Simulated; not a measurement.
# Co2O4, r2SCAN: a self-consistent calculation at fixed positions

Program: an electronic-structure code (development build), plane waves with its own PAW datasets. The cell is a known structure type with other elements put in, at an estimated volume. It was generated, and needn't be a real material.

## Input

Lengths are in Å, energies in eV and positions fractional. Keys for the starting density, mixing and convergence are left out.

```yaml
crystal:
  lattice:
    - [4.43186535, 0.0, 0.0]
    - [0.0, 4.43186535, 0.0]
    - [0.0, 0.0, 2.91329412]
  atoms:
    - { symbol: Co, position: [0.0, 0.0, 0.0], spin: 5.0 }
    - { symbol: Co, position: [0.5, 0.5, 0.5], spin: -5.0 }
    - { symbol: O, position: [0.304, 0.304, 0.0] }
    - { symbol: O, position: [0.696, 0.696, 0.0] }
    - { symbol: O, position: [0.804, 0.196, 0.5] }
    - { symbol: O, position: [0.196, 0.804, 0.5] }
kpoints:
  mp_grid: { grid: [4, 4, 6], shift: [0.0, 0.0, 0.0] }
magnetization:
  spin_polarized: true
scf:
  occupations: { method: gaussian, width: 0.0129 }
hamiltonian:
  pseudopotentials: { kind: paw }
  xc: r2scan
basis:
  ecutwfc: 500
```

## Result

- Free energy: -12533.2235 eV per cell, -2088.8706 eV per atom (its zero depends on the PAW datasets)
- Energy extrapolated to zero smearing: -12533.2234 eV per cell
- Valence electrons: 58
- k-points at the start of the run: 28
- Spin: collinear
- Total spin moment of the cell: about -2.0 μB

Electrons near each atom are the smooth valence density's integral over a sphere (radii in Å: Co 1.39, O 0.95). The spheres may overlap, only waves up to 11 Å⁻¹ are summed, and the values aren't ionic charges. The spin moments are the program's own, from other spheres that don't overlap.

| Atom | Electrons | Spin moment, μB |
|---|---|---|
| Co 1 | 17.69 | -0.53 |
| Co 2 | 17.69 | -0.52 |
| O 3 | 5.62 | -0.22 |
| O 4 | 5.62 | -0.22 |
| O 5 | 5.63 | -0.22 |
| O 6 | 5.63 | -0.22 |

Long-wave Fourier components of the smooth valence density, as the integral over the cell of the density times exp(-iG·r), in electrons:

| h k l | d, Å | Re | Im |
|---|---|---|---|
| 1 1 0 | 3.134 | 27.1 | 0.00 |
| 1 -1 0 | 3.134 | 27.1 | 0.00 |
| 0 1 1 | 2.434 | 17.0 | 0.00 |
| 0 1 -1 | 2.434 | 17.0 | 0.00 |
| 1 0 1 | 2.434 | 17.0 | 0.00 |
| 1 0 -1 | 2.434 | 17.0 | 0.00 |
| 0 2 0 | 2.216 | 10.1 | 0.00 |
| 2 0 0 | 2.216 | 10.1 | 0.00 |
| 1 1 1 | 2.134 | -11.5 | 0.00 |
| 1 1 -1 | 2.134 | -11.5 | 0.00 |
| 1 -1 1 | 2.134 | 11.5 | 0.00 |
| 1 -1 -1 | 2.134 | 11.5 | 0.00 |
| 1 2 0 | 1.982 | 7.02 | 0.00 |
| 1 -2 0 | 1.982 | -7.02 | 0.00 |

This state isn't known to be the ground state.
